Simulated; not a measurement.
# Cu2Se2, PBE +U: a self-consistent calculation at fixed positions

Program: an electronic-structure code (development build), plane waves with its own PAW datasets. The cell is a known structure type with other elements put in, at an estimated volume. It was generated, and needn't be a real material.

## Input

Lengths are in Å, energies in eV and positions fractional. Keys for the starting density, mixing and convergence are left out.

```yaml
crystal:
  lattice:
    - [5.20244395, 2.60122198, 2.60122198]
    - [2.60122198, 5.20244395, 2.60122198]
    - [2.60122198, 2.60122198, 5.20244395]
  atoms:
    - { symbol: Cu, position: [0.0, 0.0, 0.0], spin: 1.0 }
    - { symbol: Cu, position: [0.5, 0.5, 0.5], spin: -1.0 }
    - { symbol: Se, position: [0.25, 0.25, 0.25] }
    - { symbol: Se, position: [0.75, 0.75, 0.75] }
kpoints:
  mp_grid: { grid: [6, 6, 6], shift: [0.0, 0.0, 0.0] }
magnetization:
  spin_polarized: true
scf:
  occupations: { method: gaussian, width: 0.0571 }
hamiltonian:
  pseudopotentials: { kind: paw }
  xc: pbe
  hubbard:
    projectors: all-electron-ortho-atomic
    sites: [{ species: Cu, l: d, u_eff: 5.59 }]
basis:
  ecutwfc: 420
```

## Result

- Free energy: -24187.3038 eV per cell, -6046.8260 eV per atom (its zero depends on the PAW datasets)
- Energy extrapolated to zero smearing: -24187.3023 eV per cell
- Valence electrons: 70
- k-points at the start of the run: 32
- Spin: collinear, with every site's spin moment under 0.01 μB

Electrons near each atom are the smooth valence density's integral over a sphere (radii in Å: Cu 1.40, Se 1.40). The spheres may overlap, only waves up to 11 Å⁻¹ are summed, and the values aren't ionic charges.

| Atom | Electrons |
|---|---|
| Cu 1 | 18.41 |
| Cu 2 | 18.41 |
| Se 3 | 14.97 |
| Se 4 | 14.97 |

Long-wave Fourier components of the smooth valence density, as the integral over the cell of the density times exp(-iG·r), in electrons:

| h k l | d, Å | Re | Im |
|---|---|---|---|
| 2 2 2 | 3.004 | 7.46 | 0.00 |
| 0 1 1 | 3.004 | 7.50 | 0.00 |
| 1 0 1 | 3.004 | 7.50 | 0.00 |
| 1 1 0 | 3.004 | 7.50 | 0.00 |
| 1 1 2 | 2.601 | 46.7 | 0.00 |
| 1 2 1 | 2.601 | 46.7 | 0.00 |
| 2 1 1 | 2.601 | 46.7 | 0.00 |
| 2 3 3 | 1.839 | 35.6 | 0.00 |
| 3 2 3 | 1.839 | 35.6 | 0.00 |
| 3 3 2 | 1.839 | 35.6 | 0.00 |
| 0 1 -1 | 1.839 | 35.6 | 0.00 |
| 1 0 -1 | 1.839 | 35.6 | 0.00 |
| 1 -1 0 | 1.839 | 35.6 | 0.00 |
| 3 4 3 | 1.569 | 6.33 | 0.00 |

This state isn't known to be the ground state.
